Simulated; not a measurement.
# Pd2Si2Th, a composed functional: a self-consistent calculation at fixed positions

Program: an electronic-structure code (development build), plane waves with its own PAW datasets. The cell is a known structure type with other elements put in, then strained and with its atoms displaced. It was generated, and needn't be a real material.

## Input

Lengths are in Å, energies in eV and positions fractional. Keys for the starting density, mixing and convergence are left out.

```yaml
crystal:
  lattice:
    - [-0.044631, 4.181839, 0.006616]
    - [4.311639, -0.044631, 0.003055]
    - [2.129824, 2.060635, -5.028459]
  atoms:
    - { symbol: Pd, position: [0.785497, 0.26907, 0.497673] }
    - { symbol: Pd, position: [0.249908, 0.776269, 0.483519] }
    - { symbol: Si, position: [0.364591, 0.379834, 0.227126] }
    - { symbol: Si, position: [0.64789, 0.606777, 0.765089] }
    - { symbol: Th, position: [0.045702, 0.979447, 0.029418] }
kpoints:
  mp_grid: { grid: [5, 5, 4], shift: [0.5, 0.5, 0.0] }
magnetization:
  spin_polarized: false
scf:
  occupations: { method: fermi_dirac, width: 0.0413 }
  lower_state_search: "off"
hamiltonian:
  pseudopotentials: { kind: paw }
  xc: { exchange: r2scan, correlation: pbesol }
basis:
  ecutwfc: 500
```

## Result

- Free energy: -28534.8220 eV per cell, -5706.9644 eV per atom (its zero depends on the PAW datasets)
- Energy extrapolated to zero smearing: -28534.8174 eV per cell
- Valence electrons: 56
- k-points at the start of the run: 51
- Spin: not polarised

Electrons near each atom are the smooth valence density's integral over a sphere (radii in Å: Pd 1.40, Si 1.40, Th 1.40). The spheres may overlap, only waves up to 11 Å⁻¹ are summed, and the values aren't ionic charges.

| Atom | Electrons |
|---|---|
| Pd 1 | 17.58 |
| Pd 2 | 17.58 |
| Si 3 | 3.84 |
| Si 4 | 3.66 |
| Th 5 | 8.50 |

Long-wave Fourier components of the smooth valence density, as its integral over the cell times exp(-iG·r), in electrons:

| h k l | d, Å | Re | Im |
|---|---|---|---|
| 0 0 1 | 5.033 | -22.3 | -3.23 |
| 0 1 0 | 3.965 | 3.52 | 0.55 |
| 0 1 1 | 3.961 | 3.62 | -0.58 |
| 1 0 0 | 3.866 | 6.18 | -1.93 |
| 1 0 1 | 3.857 | -2.43 | -2.40 |
| 1 -1 0 | 3.033 | -17.7 | -2.48 |
| 1 1 1 | 2.970 | -17.1 | 3.32 |
| 0 1 -1 | 2.650 | 2.02 | 1.16 |
| 0 1 2 | 2.646 | 2.07 | -0.57 |
| 1 0 -1 | 2.621 | 2.25 | -0.09 |
| 1 0 2 | 2.613 | 6.75 | -1.60 |
| 1 -1 -1 | 2.599 | 23.0 | -1.16 |
| 1 -1 1 | 2.597 | 22.7 | 0.34 |
| 1 1 0 | 2.562 | 22.0 | -5.48 |

This state isn't known to be the ground state.
